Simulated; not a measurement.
# CdV3, a composed functional: a self-consistent calculation at fixed positions

Program: an electronic-structure code (development build), plane waves with its own PAW datasets. The cell is a slab in vacuum. It was generated, and needn't be a real material.

## Input

Lengths are in Å, energies in eV and positions fractional. Keys for the starting density, mixing and convergence are left out.

```yaml
crystal:
  lattice:
    - [4.872946, 0.0, 0.0]
    - [0.138079, 5.008884, 0.0]
    - [0.0, 0.0, 12.948743]
  atoms:
    - { symbol: Cd, position: [0.938097, 0.959131, 0.063893] }
    - { symbol: V, position: [0.974124, 0.482005, 0.302024] }
    - { symbol: V, position: [0.594774, 0.576827, 0.08614] }
    - { symbol: V, position: [0.469409, 0.962254, 0.264949] }
kpoints:
  mp_grid: { grid: [4, 4, 1], shift: [0.5, 0.0, 0.0] }
magnetization:
  spin_polarized: false
scf:
  occupations: { method: fermi_dirac }
  lower_state_search: "off"
hamiltonian:
  pseudopotentials: { kind: paw }
  xc: { exchange: r2scan, correlation: pbesol }
basis:
  ecutwfc: 500
```

## Result

- Free energy: -17023.9832 eV per cell, -4255.9958 eV per atom (its zero depends on the PAW datasets)
- Energy extrapolated to zero smearing: -17023.8046 eV per cell
- Valence electrons: 59
- k-points at the start of the run: 8
- Spin: not polarised

Electrons near each atom are the smooth valence density's integral over a sphere (radii in Å: Cd 1.40, V 1.40). The spheres may overlap, only waves up to 11 Å⁻¹ are summed, and the values aren't ionic charges.

| Atom | Electrons |
|---|---|
| Cd 1 | 18.63 |
| V 2 | 11.40 |
| V 3 | 11.54 |
| V 4 | 11.42 |

Long-wave Fourier components of the smooth valence density, as its integral over the cell times exp(-iG·r), in electrons:

| h k l | d, Å | Re | Im |
|---|---|---|---|
| 0 0 1 | 12.949 | 23.6 | -38.7 |
| 0 0 2 | 6.474 | -2.71 | -14.3 |
| 0 1 0 | 5.009 | 6.88 | 10.8 |
| 1 0 0 | 4.871 | 6.94 | 12.1 |
| 0 1 1 | 4.672 | 15.0 | 6.49 |
| 0 1 -1 | 4.672 | 3.75 | 10.0 |
| 1 0 1 | 4.559 | 9.68 | 9.40 |
| 1 0 -1 | 4.559 | -0.62 | 11.5 |
| 0 0 3 | 4.316 | 16.3 | -9.73 |
| 0 1 2 | 3.962 | 12.3 | -3.85 |
| 0 1 -2 | 3.962 | -2.08 | 10.9 |
| 1 0 2 | 3.893 | 16.6 | 7.93 |
| 1 0 -2 | 3.893 | -0.40 | 6.38 |
| 1 1 0 | 3.541 | -1.00 | -5.29 |

This state isn't known to be the ground state.
